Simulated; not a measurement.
# Ta3O8Cd2, PBE: a self-consistent calculation at fixed positions

Program: an electronic-structure code (development build), plane waves with its own PAW datasets. The cell is a known structure type with other elements put in, at an estimated volume. It was generated, and needn't be a real material.

## Input

Lengths are in Å, energies in eV and positions fractional. Keys for the starting density, mixing and convergence are left out.

```yaml
crystal:
  lattice:
    - [0.0, 5.978411, 0.0]
    - [5.561528, -2.989206, 0.0]
    - [1.695479, 0.0, -4.78522]
  atoms:
    - { symbol: Ta, position: [0.261, 0.0, 0.0] }
    - { symbol: Ta, position: [0.739, 0.0, 0.0] }
    - { symbol: O, position: [0.082, 0.164, 0.101] }
    - { symbol: O, position: [0.918, 0.836, 0.899] }
    - { symbol: Ta, position: [0.0, 0.0, 0.5] }
    - { symbol: O, position: [0.324, 0.182, 0.61] }
    - { symbol: O, position: [0.142, 0.818, 0.39] }
    - { symbol: O, position: [0.676, 0.818, 0.39] }
    - { symbol: O, position: [0.858, 0.182, 0.61] }
    - { symbol: Cd, position: [0.7202, 0.4404, 0.343] }
    - { symbol: Cd, position: [0.2798, 0.5596, 0.657] }
    - { symbol: O, position: [0.601, 0.202, 0.066] }
    - { symbol: O, position: [0.399, 0.798, 0.934] }
kpoints:
  mp_grid: { grid: [4, 4, 4], shift: [0.0, 0.0, 0.0] }
magnetization:
  spin_polarized: false
scf:
  occupations: { method: methfessel_paxton, width: 0.0548 }
  lower_state_search: "off"
hamiltonian:
  pseudopotentials: { kind: paw }
  xc: pbe
basis:
  ecutwfc: 420
```

## Result

- Free energy: -50847.6353 eV per cell, -3911.3566 eV per atom (its zero depends on the PAW datasets)
- Energy extrapolated to zero smearing: -50847.6350 eV per cell
- Valence electrons: 127
- k-points at the start of the run: 24
- Spin: not polarised

Electrons near each atom are the smooth valence density's integral over a sphere (radii in Å: Ta 1.40, O 0.95, Cd 1.40). The spheres may overlap, only waves up to 11 Å⁻¹ are summed, and the values aren't ionic charges.

| Atom | Electrons |
|---|---|
| Ta 1 | 12.68 |
| Ta 2 | 12.68 |
| O 3 | 5.99 |
| O 4 | 5.99 |
| Ta 5 | 12.76 |
| O 6 | 5.89 |
| O 7 | 5.89 |
| O 8 | 5.89 |
| O 9 | 5.89 |
| Cd 10 | 18.74 |
| Cd 11 | 18.74 |
| O 12 | 5.86 |
| O 13 | 5.86 |

Long-wave Fourier components of the smooth valence density, as its integral over the cell times exp(-iG·r), in electrons:

| h k l | d, Å | Re | Im |
|---|---|---|---|
| 0 1 0 | 5.242 | 15.8 | 0.00 |
| 1 0 0 | 5.193 | 4.75 | 0.00 |
| 1 -1 0 | 5.193 | 4.75 | 0.00 |
| 0 0 1 | 4.785 | -7.08 | 0.00 |
| 0 1 1 | 4.326 | 19.0 | 0.00 |
| 1 -1 -1 | 3.851 | 17.6 | 0.00 |
| 1 0 1 | 3.851 | 17.6 | 0.00 |
| 1 0 -1 | 3.261 | -30.3 | 0.00 |
| 1 -1 1 | 3.261 | -30.3 | 0.00 |
| 0 1 -1 | 3.062 | 26.9 | 0.00 |
| 1 1 0 | 3.017 | 22.9 | 0.00 |
| 1 -2 0 | 3.017 | 22.9 | 0.00 |
| 2 -1 0 | 2.989 | 21.0 | 0.00 |
| 1 1 1 | 2.967 | -31.7 | 0.00 |

This state isn't known to be the ground state.
